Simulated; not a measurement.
# LiPtGe2, PBEsol: a self-consistent calculation at fixed positions

Program: an electronic-structure code (development build), plane waves with its own PAW datasets. The cell is a known structure type with other elements put in, then strained and with its atoms displaced. It was generated, and needn't be a real material.

## Input

Lengths are in Å, energies in eV and positions fractional. Keys for the starting density, mixing and convergence are left out.

```yaml
crystal:
  lattice:
    - [0.062549, 3.142397, 2.959119]
    - [3.083585, 0.096556, 2.925112]
    - [3.096783, 3.121587, 0.083359]
  atoms:
    - { symbol: Li, position: [0.978849, 0.998115, 0.007623] }
    - { symbol: Pt, position: [0.496436, 0.511182, 0.497742] }
    - { symbol: Ge, position: [0.246489, 0.244819, 0.240571] }
    - { symbol: Ge, position: [0.764611, 0.749587, 0.733816] }
kpoints:
  mp_grid: { grid: [5, 5, 5], shift: [0.0, 0.0, 0.5] }
magnetization:
  spin_polarized: false
scf:
  occupations: { method: fermi_dirac }
hamiltonian:
  pseudopotentials: { kind: paw }
  xc: pbesol
basis:
  ecutwfc: 420
```

## Result

- Free energy: -21095.0540 eV per cell, -5273.7635 eV per atom (its zero depends on the PAW datasets)
- Energy extrapolated to zero smearing: -21095.0297 eV per cell
- Valence electrons: 49
- k-points at the start of the run: 63
- Spin: not polarised

Electrons near each atom are the smooth valence density's integral over a sphere (radii in Å: Li 1.40, Pt 1.40, Ge 1.40). The spheres may overlap, only waves up to 11 Å⁻¹ are summed, and the values aren't ionic charges.

| Atom | Electrons |
|---|---|
| Li 1 | 3.24 |
| Pt 2 | 17.33 |
| Ge 3 | 13.21 |
| Ge 4 | 13.19 |

Long-wave Fourier components of the smooth valence density, as its integral over the cell times exp(-iG·r), in electrons:

| h k l | d, Å | Re | Im |
|---|---|---|---|
| 1 1 1 | 3.570 | -11.5 | 0.56 |
| 1 0 0 | 3.475 | -9.08 | -0.04 |
| 0 0 1 | 3.438 | -10.6 | -0.31 |
| 0 1 0 | 3.422 | -9.80 | 0.89 |
| 1 0 1 | 3.081 | -6.59 | -0.32 |
| 0 1 1 | 3.058 | -6.55 | -2.61 |
| 1 1 0 | 2.898 | -6.65 | 0.10 |
| 1 1 2 | 2.197 | 24.5 | 2.16 |
| 2 1 1 | 2.154 | 24.0 | 0.70 |
| 1 -1 0 | 2.145 | 23.9 | 0.05 |
| 1 2 1 | 2.120 | 23.6 | 0.66 |
| 1 0 -1 | 2.087 | 23.2 | -1.39 |
| 0 1 -1 | 2.071 | 23.1 | -1.42 |
| 2 1 2 | 1.882 | -3.01 | 0.37 |

This state isn't known to be the ground state.
